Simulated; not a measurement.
# FeO2Cr, r2SCAN +U: a self-consistent calculation at fixed positions

Program: an electronic-structure code (development build), plane waves with its own PAW datasets. The cell is a known structure type with other elements put in, at an estimated volume. It was generated, and needn't be a real material.

## Input

Lengths are in Å, energies in eV and positions fractional. Keys for the starting density, mixing and convergence are left out.

```yaml
crystal:
  lattice:
    - [2.97996606, 0.0, 0.0]
    - [-1.48998354, 2.58072654, 0.0]
    - [0.0, -1.72048132, 5.71258736]
  atoms:
    - { symbol: Fe, position: [0.0, 0.0, 0.0], spin: 4.0 }
    - { symbol: O, position: [0.10792, 0.21584, 0.32376] }
    - { symbol: O, position: [0.89208, 0.78416, 0.67624] }
    - { symbol: Cr, position: [0.5, 0.0, 0.5], spin: 3.0 }
kpoints:
  mp_grid: { grid: [7, 7, 3], shift: [0.0, 0.0, 0.0] }
magnetization:
  spin_polarized: true
scf:
  occupations: { method: gaussian, width: 0.0139 }
hamiltonian:
  pseudopotentials: { kind: paw }
  xc: r2scan
  hubbard:
    projectors: all-electron-ortho-atomic
    sites: [{ species: Fe, l: d, u: 2.87, j: 0.49 }]
basis:
  ecutwfc: 500
```

## Result

- Free energy: -9006.6227 eV per cell, -2251.6557 eV per atom (its zero depends on the PAW datasets)
- Energy extrapolated to zero smearing: -9006.6226 eV per cell
- Valence electrons: 42
- k-points at the start of the run: 74 (the crystal's symmetry wasn't imposed)
- Spin: collinear
- Total spin moment of the cell: about 6.0 μB

Electrons near each atom are the smooth valence density's integral over a sphere (radii in Å: Fe 1.40, O 0.95, Cr 1.40). The spheres may overlap, only waves up to 11 Å⁻¹ are summed, and the values aren't ionic charges. The spin moments are the program's own, from other spheres that don't overlap.

| Atom | Electrons | Spin moment, μB |
|---|---|---|
| Fe 1 | 15.85 | 2.81 |
| O 2 | 5.84 | 0.03 |
| O 3 | 5.84 | 0.03 |
| Cr 4 | 14.07 | 2.43 |

Eigenvalues of the Hubbard occupation matrices (spin up; spin down):

- Fe 1 3d: 0.87 0.99 0.99 0.99 0.99; 0.04 0.04 0.07 0.50 0.94

Long-wave Fourier components of the smooth valence density, as its integral over the cell times exp(-iG·r), in electrons:

| h k l | d, Å | Re | Im |
|---|---|---|---|
| 0 0 1 | 5.713 | -2.82 | 0.00 |
| 0 0 2 | 2.856 | 15.0 | 0.00 |
| 1 -1 0 | 2.552 | 8.12 | 0.00 |
| 0 1 -1 | 2.552 | 8.10 | 0.00 |
| 1 0 0 | 2.552 | 8.10 | 0.00 |
| 0 1 0 | 2.471 | 19.7 | 0.00 |
| 1 -1 1 | 2.471 | 19.7 | 0.00 |
| 1 0 -1 | 2.471 | 19.7 | 0.00 |
| 1 -1 -1 | 2.211 | 10.3 | 0.00 |
| 1 0 1 | 2.211 | 10.3 | 0.00 |
| 0 1 -2 | 2.211 | 10.3 | 0.00 |
| 0 1 1 | 2.062 | -4.35 | 0.00 |
| 1 -1 2 | 2.062 | -4.35 | 0.00 |
| 1 0 -2 | 2.062 | -4.35 | 0.00 |

This state isn't known to be the ground state.
